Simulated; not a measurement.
# CrS2Li, HSE06: a self-consistent calculation at fixed positions

Program: an electronic-structure code (development build), plane waves with its own PAW datasets. The cell is strained, with displaced atoms. It was generated, and needn't be a real material.

## Input

Lengths are in Å, energies in eV and positions fractional. Keys for the starting density, mixing and convergence are left out.

```yaml
crystal:
  lattice:
    - [1.744231, 3.005459, -0.007577]
    - [-1.677607, 2.966994, -0.010371]
    - [0.004867, -0.01805, 5.88056]
  atoms:
    - { symbol: Cr, position: [0.010948, 0.010606, 0.009591], spin: 3.0 }
    - { symbol: S, position: [0.356534, 0.311666, 0.237302] }
    - { symbol: S, position: [0.671836, 0.661289, 0.782566] }
    - { symbol: Li, position: [0.972483, 0.00214, 0.47872] }
kpoints:
  mp_grid: { grid: [6, 6, 3], shift: [0, 0, 0] }
magnetization:
  spin_polarized: true
scf:
  occupations: { method: fermi_dirac }
hamiltonian:
  pseudopotentials: { kind: paw }
  xc: hse06
basis:
  ecutwfc: 420
```

## Result

- Free energy: -5391.4249 eV per cell, -1347.8562 eV per atom (its zero depends on the PAW datasets)
- Energy extrapolated to zero smearing: -5391.4249 eV per cell
- Valence electrons: 29
- k-points at the start of the run: 56
- Spin: collinear
- Total spin moment of the cell: about 3.0 μB

Electrons near each atom are the smooth valence density's integral over a sphere (radii in Å: Cr 1.40, S 1.32, Li 1.40). The spheres may overlap, only waves up to 11 Å⁻¹ are summed, and the values aren't ionic charges. The spin moments are the program's own, from other spheres that don't overlap.

| Atom | Electrons | Spin moment, μB |
|---|---|---|
| Cr 1 | 13.48 | 2.77 |
| S 2 | 5.56 | -0.05 |
| S 3 | 5.50 | -0.07 |
| Li 4 | 2.92 | 0.00 |

Long-wave Fourier components of the smooth valence density, as the integral over the cell of the density times exp(-iG·r), in electrons:

| h k l | d, Å | Re | Im |
|---|---|---|---|
| 0 0 1 | 5.880 | 11.2 | -1.16 |
| 1 0 0 | 2.998 | 8.20 | -0.06 |
| 1 1 0 | 2.986 | 8.41 | -0.93 |
| 0 0 2 | 2.940 | 5.99 | 0.02 |
| 0 1 0 | 2.940 | 8.67 | -0.85 |
| 1 0 -1 | 2.672 | 10.1 | -0.23 |
| 1 0 1 | 2.669 | 3.06 | -1.05 |
| 1 1 -1 | 2.669 | 2.88 | -0.94 |
| 1 1 1 | 2.656 | 10.0 | -2.41 |
| 0 1 -1 | 2.635 | 10.1 | 0.71 |
| 0 1 1 | 2.625 | 2.84 | -1.39 |
| 1 1 -2 | 2.101 | 8.89 | -0.26 |
| 1 0 -2 | 2.101 | 9.97 | 0.28 |
| 1 0 2 | 2.097 | 8.71 | -0.76 |

This state isn't known to be the ground state. A hybrid can settle in a wrong state on a partly filled d or f shell, so these values are doubtful.
